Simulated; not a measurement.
# Ni2As2, r2SCAN: a self-consistent calculation at fixed positions

Program: an electronic-structure code (development build), plane waves with its own PAW datasets. The cell is a known structure type with other elements put in, at an estimated volume. It was generated, and needn't be a real material.

## Input

Lengths are in Å, energies in eV and positions fractional. Keys for the starting density, mixing and convergence are left out.

```yaml
crystal:
  lattice:
    - [5.18366487, 2.59183244, 2.59183244]
    - [2.59183244, 5.18366487, 2.59183244]
    - [2.59183244, 2.59183244, 5.18366487]
  atoms:
    - { symbol: Ni, position: [0.0, 0.0, 0.0], spin: 3.0 }
    - { symbol: Ni, position: [0.5, 0.5, 0.5], spin: 3.0 }
    - { symbol: As, position: [0.25, 0.25, 0.25] }
    - { symbol: As, position: [0.75, 0.75, 0.75] }
kpoints:
  mp_grid: { grid: [6, 6, 6], shift: [0.0, 0.0, 0.0] }
magnetization:
  spin_polarized: true
scf:
  occupations: { method: fermi_dirac, width: 0.0151 }
hamiltonian:
  pseudopotentials: { kind: paw }
  xc: r2scan
basis:
  ecutwfc: 500
```

## Result

- Free energy: -21419.1120 eV per cell, -5354.7780 eV per atom (its zero depends on the PAW datasets)
- Energy extrapolated to zero smearing: -21419.1119 eV per cell
- Valence electrons: 66
- k-points at the start of the run: 32
- Spin: collinear
- Total spin moment of the cell: about 0.4 μB

Electrons near each atom are the smooth valence density's integral over a sphere (radii in Å: Ni 1.38, As 1.40). The spheres may overlap, only waves up to 11 Å⁻¹ are summed, and the values aren't ionic charges. The spin moments are the program's own, from other spheres that don't overlap.

| Atom | Electrons | Spin moment, μB |
|---|---|---|
| Ni 1 | 17.39 | 0.23 |
| Ni 2 | 17.39 | 0.23 |
| As 3 | 14.00 | -0.01 |
| As 4 | 14.00 | -0.01 |

Long-wave Fourier components of the smooth valence density, as the integral over the cell of the density times exp(-iG·r), in electrons:

| h k l | d, Å | Re | Im |
|---|---|---|---|
| 2 2 2 | 2.993 | 7.17 | 0.00 |
| 1 1 0 | 2.993 | 7.18 | 0.00 |
| 0 1 1 | 2.993 | 7.18 | 0.00 |
| 1 0 1 | 2.993 | 7.18 | 0.00 |
| 1 2 1 | 2.592 | 43.1 | 0.00 |
| 1 1 2 | 2.592 | 43.1 | 0.00 |
| 2 1 1 | 2.592 | 43.1 | 0.00 |
| 2 3 3 | 1.833 | 32.5 | 0.00 |
| 3 2 3 | 1.833 | 32.5 | 0.00 |
| 3 3 2 | 1.833 | 32.5 | 0.00 |
| 0 1 -1 | 1.833 | 32.5 | 0.00 |
| 1 0 -1 | 1.833 | 32.5 | 0.00 |
| 1 -1 0 | 1.833 | 32.5 | 0.00 |
| 3 3 4 | 1.563 | 5.80 | 0.00 |

This state isn't known to be the ground state.
